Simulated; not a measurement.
# Ge2Yb, a composed functional: a self-consistent calculation at fixed positions

Program: an electronic-structure code (development build), plane waves with its own PAW datasets. The cell is a known structure type with other elements put in, at an estimated volume. It was generated, and needn't be a real material.

## Input

Lengths are in Å, energies in eV and positions fractional. Keys for the starting density, mixing and convergence are left out.

```yaml
crystal:
  lattice:
    - [3.819527, 0.0, 0.0]
    - [-1.909763, 3.30781, 0.0]
    - [0.0, 0.0, 4.108734]
  atoms:
    - { symbol: Ge, position: [0.3333, 0.6667, 0.5] }
    - { symbol: Ge, position: [0.6666, 0.3333, 0.5] }
    - { symbol: Yb, position: [0.0, 0.0, 0.0] }
kpoints:
  mp_grid: { grid: [5, 5, 5], shift: [0.0, 0.0, 0.0] }
magnetization:
  spin_polarized: false
scf:
  occupations: { method: tetrahedron }
  lower_state_search: standard
hamiltonian:
  pseudopotentials: { kind: paw }
  xc: { exchange: r2scan, correlation: pbesol }
basis:
  ecutwfc: 500
```

## Result

- Free energy: -22434.1561 eV per cell, -7478.0520 eV per atom (its zero depends on the PAW datasets)
- Valence electrons: 52
- k-points at the start of the run: 27
- Spin: not polarised

Electrons near each atom are the smooth valence density's integral over a sphere (radii in Å: Ge 1.40, Yb 1.40). The spheres may overlap, only waves up to 11 Å⁻¹ are summed, and the values aren't ionic charges.

| Atom | Electrons |
|---|---|
| Ge 1 | 13.80 |
| Ge 2 | 13.80 |
| Yb 3 | 22.25 |

Long-wave Fourier components of the smooth valence density, as its integral over the cell times exp(-iG·r), in electrons:

| h k l | d, Å | Re | Im |
|---|---|---|---|
| 0 0 1 | 4.109 | -3.28 | 0.00 |
| 0 1 0 | 3.308 | 7.09 | 0.00 |
| 1 0 0 | 3.308 | 7.08 | 0.00 |
| 1 -1 0 | 3.308 | 7.08 | 0.00 |
| 0 1 1 | 2.577 | 23.7 | 0.00 |
| 0 1 -1 | 2.577 | 23.7 | 0.00 |
| 1 -1 1 | 2.577 | 23.7 | 0.00 |
| 1 -1 -1 | 2.577 | 23.7 | 0.00 |
| 1 0 1 | 2.577 | 23.7 | 0.00 |
| 1 0 -1 | 2.577 | 23.7 | 0.00 |
| 0 0 2 | 2.054 | 27.0 | 0.00 |
| 1 1 0 | 1.910 | 25.3 | 0.00 |
| 1 -2 0 | 1.910 | 25.3 | 0.00 |
| 2 -1 0 | 1.910 | 25.3 | 0.01 |

This state isn't known to be the ground state.
